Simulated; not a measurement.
# NdCsNb2O7, a composed functional: a self-consistent calculation at fixed positions

Program: an electronic-structure code (development build), plane waves with its own PAW datasets. The cell is a known structure type with other elements put in, at an estimated volume. It was generated, and needn't be a real material.

## Input

Lengths are in Å, energies in eV and positions fractional. Keys for the starting density, mixing and convergence are left out.

```yaml
crystal:
  lattice:
    - [3.89278548, 0.0, 0.0]
    - [0.0, 3.89278548, 0.0]
    - [0.0, 0.0, 11.11655364]
  atoms:
    - { symbol: Nd, position: [0.0, 0.0, 0.0] }
    - { symbol: Cs, position: [0.0, 0.0, 0.5] }
    - { symbol: Nb, position: [0.5, 0.5, 0.20139] }
    - { symbol: Nb, position: [0.5, 0.5, 0.79861] }
    - { symbol: O, position: [0.0, 0.5, 0.1634] }
    - { symbol: O, position: [0.5, 0.0, 0.1634] }
    - { symbol: O, position: [0.0, 0.5, 0.8366] }
    - { symbol: O, position: [0.5, 0.0, 0.8366] }
    - { symbol: O, position: [0.5, 0.5, 0.3569] }
    - { symbol: O, position: [0.5, 0.5, 0.6431] }
    - { symbol: O, position: [0.5, 0.5, 0.0] }
kpoints:
  mp_grid: { grid: [5, 5, 2], shift: [0.5, 0.5, 0.5] }
magnetization:
  spin_polarized: false
scf:
  occupations: { method: gaussian, width: 0.0124 }
  lower_state_search: "off"
hamiltonian:
  pseudopotentials: { kind: paw }
  xc: { exchange: { rpw86: 0.6, slater: 0.4 }, correlation: pbe }
basis:
  ecutwfc: 420
```

## Result

- Free energy: -25856.2799 eV per cell, -2350.5709 eV per atom (its zero depends on the PAW datasets)
- Energy extrapolated to zero smearing: -25856.2774 eV per cell
- Valence electrons: 91
- k-points at the start of the run: 6
- Spin: not polarised

Electrons near each atom are the smooth valence density's integral over a sphere (radii in Å: Nd 1.40, Cs 1.40, Nb 1.40, O 0.95). The spheres may overlap, only waves up to 11 Å⁻¹ are summed, and the values aren't ionic charges.

| Atom | Electrons |
|---|---|
| Nd 1 | 11.35 |
| Cs 2 | 6.67 |
| Nb 3 | 12.45 |
| Nb 4 | 12.45 |
| O 5 | 5.76 |
| O 6 | 5.76 |
| O 7 | 5.76 |
| O 8 | 5.76 |
| O 9 | 5.75 |
| O 10 | 5.75 |
| O 11 | 5.65 |

Long-wave Fourier components of the smooth valence density, as the integral over the cell of the density times exp(-iG·r), in electrons:

| h k l | d, Å | Re | Im |
|---|---|---|---|
| 0 0 1 | 11.117 | 23.0 | 0.00 |
| 0 0 2 | 5.558 | -7.00 | 0.00 |
| 0 1 0 | 3.893 | -19.2 | 0.00 |
| 1 0 0 | 3.893 | -19.2 | 0.00 |
| 0 0 3 | 3.705 | -14.7 | 0.00 |
| 0 1 1 | 3.674 | 0.31 | 0.00 |
| 0 1 -1 | 3.674 | 0.31 | 0.00 |
| 1 0 1 | 3.674 | 0.31 | 0.00 |
| 1 0 -1 | 3.674 | 0.31 | 0.00 |
| 0 1 2 | 3.189 | 19.3 | 0.00 |
| 0 1 -2 | 3.189 | 19.3 | 0.00 |
| 1 0 2 | 3.189 | 19.3 | 0.00 |
| 1 0 -2 | 3.189 | 19.3 | 0.00 |
| 0 0 4 | 2.779 | -0.52 | 0.00 |

This state isn't known to be the ground state. Spin polarisation was switched off, and a magnetic state may lie much lower.
